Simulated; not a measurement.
# I2O4Sr2Bi2Be, r2SCAN: a self-consistent calculation at fixed positions

Program: an electronic-structure code (development build), plane waves with its own PAW datasets. The cell is a crystal's, with a point defect. It was generated, and needn't be a real material.

## Input

Lengths are in Å, energies in eV and positions fractional. Keys for the starting density, mixing and convergence are left out.

```yaml
crystal:
  lattice:
    - [5.821722, -0.066541, -0.006905]
    - [2.987542, -6.725847, -0.049652]
    - [0.006745, -0.039162, -5.813543]
  atoms:
    - { symbol: I, position: [0.72947, 0.534407, 0.770914] }
    - { symbol: I, position: [0.267938, 0.47014, 0.291188] }
    - { symbol: O, position: [0.21129, 0.007601, 0.985247] }
    - { symbol: O, position: [0.778074, 0.996127, 0.501462] }
    - { symbol: O, position: [0.762395, 0.013512, 0.014221] }
    - { symbol: O, position: [0.26258, 0.971747, 0.493429] }
    - { symbol: Sr, position: [0.413167, 0.161729, 0.753372] }
    - { symbol: Sr, position: [0.552569, 0.851827, 0.234407] }
    - { symbol: Bi, position: [0.075899, 0.877484, 0.801658] }
    - { symbol: Bi, position: [0.936021, 0.172514, 0.209042] }
    - { symbol: Be, position: [0.040881, 0.594535, 0.613687] }
kpoints:
  mp_grid: { grid: [4, 3, 3], shift: [0.5, 0.0, 0.0] }
magnetization:
  spin_polarized: false
scf:
  occupations: { method: fermi_dirac }
  lower_state_search: "off"
hamiltonian:
  pseudopotentials: { kind: paw }
  xc: r2scan
basis:
  ecutwfc: 500
```

## Result

- Free energy: -49357.3046 eV per cell, -4487.0277 eV per atom (its zero depends on the PAW datasets)
- Energy extrapolated to zero smearing: -49357.2380 eV per cell
- Valence electrons: 110
- k-points at the start of the run: 18
- Spin: not polarised

Electrons near each atom are the smooth valence density's integral over a sphere (radii in Å: I 1.40, O 0.95, Sr 1.40, Bi 1.40, Be 1.31). The spheres may overlap, only waves up to 11 Å⁻¹ are summed, and the values aren't ionic charges.

| Atom | Electrons |
|---|---|
| I 1 | 15.20 |
| I 2 | 15.19 |
| O 3 | 6.01 |
| O 4 | 5.60 |
| O 5 | 5.79 |
| O 6 | 5.68 |
| Sr 7 | 8.18 |
| Sr 8 | 8.27 |
| Bi 9 | 13.34 |
| Bi 10 | 12.85 |
| Be 11 | 2.11 |

Long-wave Fourier components of the smooth valence density, as its integral over the cell times exp(-iG·r), in electrons:

| h k l | d, Å | Re | Im |
|---|---|---|---|
| 0 1 0 | 6.691 | 16.5 | -1.08 |
| 0 0 1 | 5.813 | 4.70 | 0.99 |
| 1 1 0 | 5.383 | 7.81 | -3.66 |
| 1 0 0 | 5.293 | 8.02 | -2.52 |
| 0 1 1 | 4.418 | -4.64 | 0.00 |
| 0 1 -1 | 4.359 | 16.9 | -1.75 |
| 1 1 1 | 3.964 | 14.5 | -5.59 |
| 1 1 -1 | 3.935 | -3.71 | -6.68 |
| 1 0 -1 | 3.921 | 14.8 | 4.26 |
| 1 0 1 | 3.907 | -4.62 | 5.33 |
| 1 2 0 | 3.580 | 12.3 | -1.90 |
| 1 -1 0 | 3.502 | 9.24 | 0.51 |
| 0 2 0 | 3.345 | 31.1 | 1.31 |
| 1 2 1 | 3.065 | -41.8 | 9.36 |

This state isn't known to be the ground state.
